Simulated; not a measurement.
# PbB2Tl, PBE: a self-consistent calculation at fixed positions

Program: an electronic-structure code (development build), plane waves with its own PAW datasets. The cell is a known structure type with other elements put in, at an estimated volume. It was generated, and needn't be a real material.

## Input

Lengths are in Å, energies in eV and positions fractional. Keys for the starting density, mixing and convergence are left out.

```yaml
crystal:
  lattice:
    - [1.058936, -3.656808, 0.0]
    - [1.058936, -1.675081, -3.250592]
    - [6.843432, 0.0, 0.0]
  atoms:
    - { symbol: Pb, position: [0.5, 0.5, 0.5] }
    - { symbol: B, position: [0.75, 0.75, 0.75] }
    - { symbol: B, position: [0.25, 0.25, 0.25] }
    - { symbol: Tl, position: [0.0, 0.0, 0.0] }
kpoints:
  mp_grid: { grid: [6, 6, 3], shift: [0.5, 0.5, 0.0] }
magnetization:
  spin_polarized: false
scf:
  occupations: { method: methfessel_paxton, width: 0.2042 }
  lower_state_search: "off"
hamiltonian:
  pseudopotentials: { kind: paw }
  xc: pbe
basis:
  ecutwfc: 420
```

## Result

- Free energy: -23656.5032 eV per cell, -5914.1258 eV per atom (its zero depends on the PAW datasets)
- Energy extrapolated to zero smearing: -23656.5025 eV per cell
- Valence electrons: 33
- k-points at the start of the run: 33
- Spin: not polarised

Electrons near each atom are the smooth valence density's integral over a sphere (radii in Å: Pb 1.40, B 1.15, Tl 1.40). The spheres may overlap, only waves up to 11 Å⁻¹ are summed, and the values aren't ionic charges.

| Atom | Electrons |
|---|---|
| Pb 1 | 11.97 |
| B 2 | 2.23 |
| B 3 | 2.23 |
| Tl 4 | 11.24 |

Long-wave Fourier components of the smooth valence density, as its integral over the cell times exp(-iG·r), in electrons:

| h k l | d, Å | Re | Im |
|---|---|---|---|
| 0 0 1 | 6.481 | -0.82 | 0.00 |
| 0 1 0 | 3.251 | -0.59 | 0.00 |
| 1 0 0 | 3.251 | -0.59 | 0.00 |
| 1 1 1 | 3.251 | -0.59 | 0.00 |
| 0 0 2 | 3.240 | 12.6 | 0.00 |
| 0 1 1 | 3.122 | 12.2 | 0.00 |
| 1 0 1 | 3.122 | 12.2 | 0.00 |
| 1 1 0 | 3.122 | 12.2 | 0.00 |
| 0 1 -1 | 2.728 | 15.0 | 0.00 |
| 1 0 -1 | 2.728 | 15.0 | 0.00 |
| 1 1 2 | 2.728 | 14.9 | 0.00 |
| 1 1 -1 | 2.515 | -0.51 | 0.00 |
| 0 1 2 | 2.515 | -0.50 | 0.00 |
| 1 0 2 | 2.515 | -0.50 | 0.00 |

This state isn't known to be the ground state.
